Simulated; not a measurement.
# NiCr2S4, r2SCAN: a self-consistent calculation at fixed positions

Program: an electronic-structure code (development build), plane waves with its own PAW datasets. The cell is disordered. It was generated, and needn't be a real material.

## Input

Lengths are in Å, energies in eV and positions fractional. Keys for the starting density, mixing and convergence are left out.

```yaml
crystal:
  lattice:
    - [4.306475, 0.558569, 0.251901]
    - [-0.015739, 5.419375, -0.119321]
    - [0.592069, -0.783516, 4.940358]
  atoms:
    - { symbol: Ni, position: [0.3836, 0.374062, 0.046839] }
    - { symbol: Cr, position: [0.027213, 0.101075, 0.686892] }
    - { symbol: Cr, position: [0.918663, 0.620396, 0.766547] }
    - { symbol: S, position: [0.84095, 0.867799, 0.259768] }
    - { symbol: S, position: [0.370025, 0.847434, 0.042907] }
    - { symbol: S, position: [0.537067, 0.261508, 0.482497] }
    - { symbol: S, position: [0.449749, 0.70469, 0.520522] }
kpoints:
  mp_grid: { grid: [4, 4, 4], shift: [0.5, 0.0, 0.0] }
magnetization:
  spin_polarized: false
scf:
  occupations: { method: fermi_dirac, width: 0.018 }
  lower_state_search: "off"
hamiltonian:
  pseudopotentials: { kind: paw }
  xc: r2scan
basis:
  ecutwfc: 500
```

## Result

- Free energy: -16226.3744 eV per cell, -2318.0535 eV per atom (its zero depends on the PAW datasets)
- Energy extrapolated to zero smearing: -16226.3685 eV per cell
- Valence electrons: 70
- k-points at the start of the run: 32
- Spin: not polarised

Electrons near each atom are the smooth valence density's integral over a sphere (radii in Å: Ni 1.38, Cr 1.40, S 1.32). The spheres may overlap, only waves up to 11 Å⁻¹ are summed, and the values aren't ionic charges.

| Atom | Electrons |
|---|---|
| Ni 1 | 17.21 |
| Cr 2 | 13.02 |
| Cr 3 | 13.07 |
| S 4 | 5.44 |
| S 5 | 5.31 |
| S 6 | 5.32 |
| S 7 | 5.43 |

Long-wave Fourier components of the smooth valence density, as the integral over the cell of the density times exp(-iG·r), in electrons:

| h k l | d, Å | Re | Im |
|---|---|---|---|
| 0 1 0 | 5.270 | -6.44 | -3.59 |
| 0 0 1 | 4.877 | 7.38 | 12.5 |
| 1 0 0 | 4.246 | 1.23 | -6.65 |
| 0 1 -1 | 4.001 | -9.38 | -4.37 |
| 1 1 0 | 3.591 | 0.48 | 10.0 |
| 1 0 1 | 3.531 | -13.3 | 9.93 |
| 0 1 1 | 3.268 | -13.0 | -3.84 |
| 1 -1 0 | 3.080 | 18.9 | -4.81 |
| 1 -1 1 | 2.955 | 12.0 | -3.73 |
| 1 0 -1 | 2.951 | -5.44 | -27.5 |
| 1 1 1 | 2.913 | 5.58 | 10.2 |
| 1 1 -1 | 2.871 | -14.2 | 15.5 |
| 0 2 0 | 2.635 | -1.74 | -0.72 |
| 0 2 -1 | 2.541 | -19.6 | 13.3 |

This state isn't known to be the ground state. Spin polarisation was switched off, and a magnetic state may lie much lower.
